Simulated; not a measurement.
# Tm2Rb2Cl2F6, PBE: a self-consistent calculation at fixed positions

Program: an electronic-structure code (development build), plane waves with its own PAW datasets. The cell is disordered. It was generated, and needn't be a real material.

## Input

Lengths are in Å, energies in eV and positions fractional. Keys for the starting density, mixing and convergence are left out.

```yaml
crystal:
  lattice:
    - [7.142157, 1.006453, 0.888672]
    - [-0.103788, 5.051431, 2.065469]
    - [0.067697, -3.567605, 6.281911]
  atoms:
    - { symbol: Tm, position: [0.40648, 0.727503, 0.467505] }
    - { symbol: Tm, position: [0.185882, 0.29587, 0.195056] }
    - { symbol: Rb, position: [0.717591, 0.125395, 0.263593] }
    - { symbol: Rb, position: [0.518917, 0.246239, 0.791899] }
    - { symbol: Cl, position: [0.042483, 0.274413, 0.807223] }
    - { symbol: Cl, position: [0.048844, 0.572345, 0.582183] }
    - { symbol: F, position: [0.878723, 0.884619, 0.762055] }
    - { symbol: F, position: [0.031591, 0.771403, 0.346005] }
    - { symbol: F, position: [0.766999, 0.78789, 0.5443] }
    - { symbol: F, position: [0.805415, 0.426091, 0.60304] }
    - { symbol: F, position: [0.675402, 0.756637, 0.932969] }
    - { symbol: F, position: [0.054732, 0.125109, 0.501135] }
kpoints:
  mp_grid: { grid: [3, 4, 3], shift: [0.5, 0.0, 0.5] }
magnetization:
  spin_polarized: false
scf:
  occupations: { method: fermi_dirac }
  lower_state_search: "off"
hamiltonian:
  pseudopotentials: { kind: paw }
  xc: pbe
basis:
  ecutwfc: 420
```

## Result

- Free energy: -39360.2323 eV per cell, -3280.0194 eV per atom (its zero depends on the PAW datasets)
- Energy extrapolated to zero smearing: -39359.7331 eV per cell
- Valence electrons: 120
- k-points at the start of the run: 19
- Spin: not polarised

Electrons near each atom are the smooth valence density's integral over a sphere (radii in Å: Tm 1.40, Rb 1.40, Cl 1.28, F 0.96). The spheres may overlap, only waves up to 11 Å⁻¹ are summed, and the values aren't ionic charges.

| Atom | Electrons |
|---|---|
| Tm 1 | 20.71 |
| Tm 2 | 20.71 |
| Rb 3 | 7.47 |
| Rb 4 | 7.45 |
| Cl 5 | 6.08 |
| Cl 6 | 6.08 |
| F 7 | 6.52 |
| F 8 | 6.61 |
| F 9 | 6.60 |
| F 10 | 6.64 |
| F 11 | 6.56 |
| F 12 | 6.62 |

Long-wave Fourier components of the smooth valence density, as its integral over the cell times exp(-iG·r), in electrons:

| h k l | d, Å | Re | Im |
|---|---|---|---|
| 1 0 0 | 7.162 | 11.7 | -5.65 |
| 0 0 1 | 7.148 | -31.1 | -5.24 |
| 0 1 0 | 5.341 | -3.03 | 2.33 |
| 1 0 1 | 5.242 | -25.1 | 1.26 |
| 1 0 -1 | 4.894 | 24.2 | 4.19 |
| 1 1 0 | 4.662 | -13.9 | -6.36 |
| 0 1 -1 | 4.591 | 12.3 | -25.4 |
| 1 1 -1 | 4.047 | -20.1 | 8.57 |
| 0 1 1 | 4.022 | -6.70 | -24.4 |
| 1 -1 0 | 3.981 | 15.3 | 25.8 |
| 1 1 1 | 3.777 | -19.4 | 16.1 |
| 1 -1 1 | 3.706 | 27.5 | -6.85 |
| 2 0 0 | 3.581 | -1.90 | -4.67 |
| 0 0 2 | 3.574 | 1.02 | 0.98 |

This state isn't known to be the ground state.
